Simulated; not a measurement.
# Mg12O12, PBE +U: a self-consistent calculation at fixed positions

Program: an electronic-structure code (development build), plane waves with its own PAW datasets. The cell is a crystal's, with a point defect. It was generated, and needn't be a real material.

## Input

Lengths are in Å, energies in eV and positions fractional. Keys for the starting density, mixing and convergence are left out.

```yaml
crystal:
  lattice:
    - [0.0, 4.2487253, 4.2487253]
    - [4.2487253, 0.0, 4.2487253]
    - [6.37308795, 6.37308795, 0.0]
  atoms:
    - { symbol: Mg, position: [0.0, 0.0, 0.0] }
    - { symbol: Mg, position: [0.0, 0.0, 0.333333333] }
    - { symbol: Mg, position: [0.015472395, 0.015472395, 0.656351736] }
    - { symbol: Mg, position: [0.015472395, 0.484527605, 0.01031493] }
    - { symbol: Mg, position: [0.0, 0.5, 0.333333333] }
    - { symbol: Mg, position: [0.015472395, 0.484527605, 0.656351736] }
    - { symbol: Mg, position: [0.484527605, 0.015472395, 0.01031493] }
    - { symbol: Mg, position: [0.5, 0.0, 0.333333333] }
    - { symbol: Mg, position: [0.484527605, 0.015472395, 0.656351736] }
    - { symbol: Mg, position: [0.484527605, 0.484527605, 0.01031493] }
    - { symbol: Mg, position: [0.5, 0.5, 0.333333333] }
    - { symbol: Mg, position: [0.5, 0.5, 0.666666667] }
    - { symbol: O, position: [0.25, 0.25, 0.166666667] }
    - { symbol: O, position: [0.25, 0.25, 0.5] }
    - { symbol: O, position: [0.25, 0.25, 0.833333333] }
    - { symbol: O, position: [0.25, 0.75, 0.166666667] }
    - { symbol: O, position: [0.25, 0.75, 0.5] }
    - { symbol: O, position: [0.25, 0.75, 0.833333333] }
    - { symbol: O, position: [0.75, 0.25, 0.166666667] }
    - { symbol: O, position: [0.75, 0.25, 0.5] }
    - { symbol: O, position: [0.75, 0.25, 0.833333333] }
    - { symbol: O, position: [0.75, 0.75, 0.166666667] }
    - { symbol: O, position: [0.75, 0.75, 0.5] }
    - { symbol: O, position: [0.75, 0.75, 0.833333333], spin: 1.0 }
kpoints:
  mp_grid: { grid: [4, 4, 3], shift: [0.0, 0.0, 0.5] }
magnetization:
  spin_polarized: true
scf:
  occupations: { method: gaussian, width: 0.0963 }
hamiltonian:
  pseudopotentials: { kind: paw }
  xc: pbe
  hubbard:
    projectors: all-electron-ortho-atomic
    sites: [{ species: O, l: p, u_eff: 7.77 }]
basis:
  ecutwfc: 420
total_charge: 1
```

## Result

- Free energy: -29917.2795 eV per cell, -1246.5533 eV per atom (its zero depends on the PAW datasets)
- Energy extrapolated to zero smearing: -29917.2795 eV per cell
- Valence electrons: 191
- k-points at the start of the run: 17
- Spin: collinear
- Total spin moment of the cell: about 1.0 μB

Electrons near each atom are the smooth valence density's integral over a sphere (radii in Å: Mg 1.40, O 0.95). The spheres may overlap, only waves up to 11 Å⁻¹ are summed, and the values aren't ionic charges. The spin moments are the program's own, from other spheres that don't overlap.

| Atom | Electrons | Spin moment, μB |
|---|---|---|
| Mg 1 | 9.55 | 0.00 |
| Mg 2 | 9.54 | 0.00 |
| Mg 3 | 9.59 | 0.00 |
| Mg 4 | 9.58 | 0.00 |
| Mg 5 | 9.54 | 0.00 |
| Mg 6 | 9.58 | 0.00 |
| Mg 7 | 9.58 | 0.00 |
| Mg 8 | 9.54 | 0.00 |
| Mg 9 | 9.58 | 0.00 |
| Mg 10 | 9.59 | 0.00 |
| Mg 11 | 9.54 | 0.00 |
| Mg 12 | 9.55 | 0.00 |
| O 13 | 5.91 | 0.00 |
| O 14 | 5.91 | 0.00 |
| O 15 | 5.85 | 0.00 |
| O 16 | 5.85 | 0.01 |
| O 17 | 5.85 | 0.01 |
| O 18 | 5.85 | 0.00 |
| O 19 | 5.85 | 0.01 |
| O 20 | 5.85 | 0.01 |
| O 21 | 5.85 | 0.00 |
| O 22 | 5.85 | 0.01 |
| O 23 | 5.85 | 0.01 |
| O 24 | 5.51 | 0.83 |

Long-wave Fourier components of the smooth valence density, as its integral over the cell times exp(-iG·r), in electrons:

| h k l | d, Å | Re | Im |
|---|---|---|---|
| 0 0 1 | 7.359 | -1.66 | -2.88 |
| 1 1 1 | 5.204 | 2.05 | 3.56 |
| 0 1 0 | 4.906 | 0.00 | -5.19 |
| 1 0 1 | 4.906 | 1.82 | -1.05 |
| 0 1 1 | 4.906 | 1.82 | -1.05 |
| 1 0 0 | 4.906 | 0.00 | -5.19 |
| 1 1 0 | 4.249 | 0.12 | 0.00 |
| 1 1 2 | 4.249 | -2.36 | 4.08 |
| 0 0 2 | 3.679 | 2.59 | -4.49 |
| 0 1 -1 | 3.570 | -2.31 | -1.33 |
| 1 0 2 | 3.570 | -1.06 | -0.61 |
| 0 1 2 | 3.570 | -1.06 | -0.61 |
| 1 0 -1 | 3.570 | -2.31 | -1.33 |
| 1 1 3 | 3.004 | 0.40 | 0.00 |

This state isn't known to be the ground state.
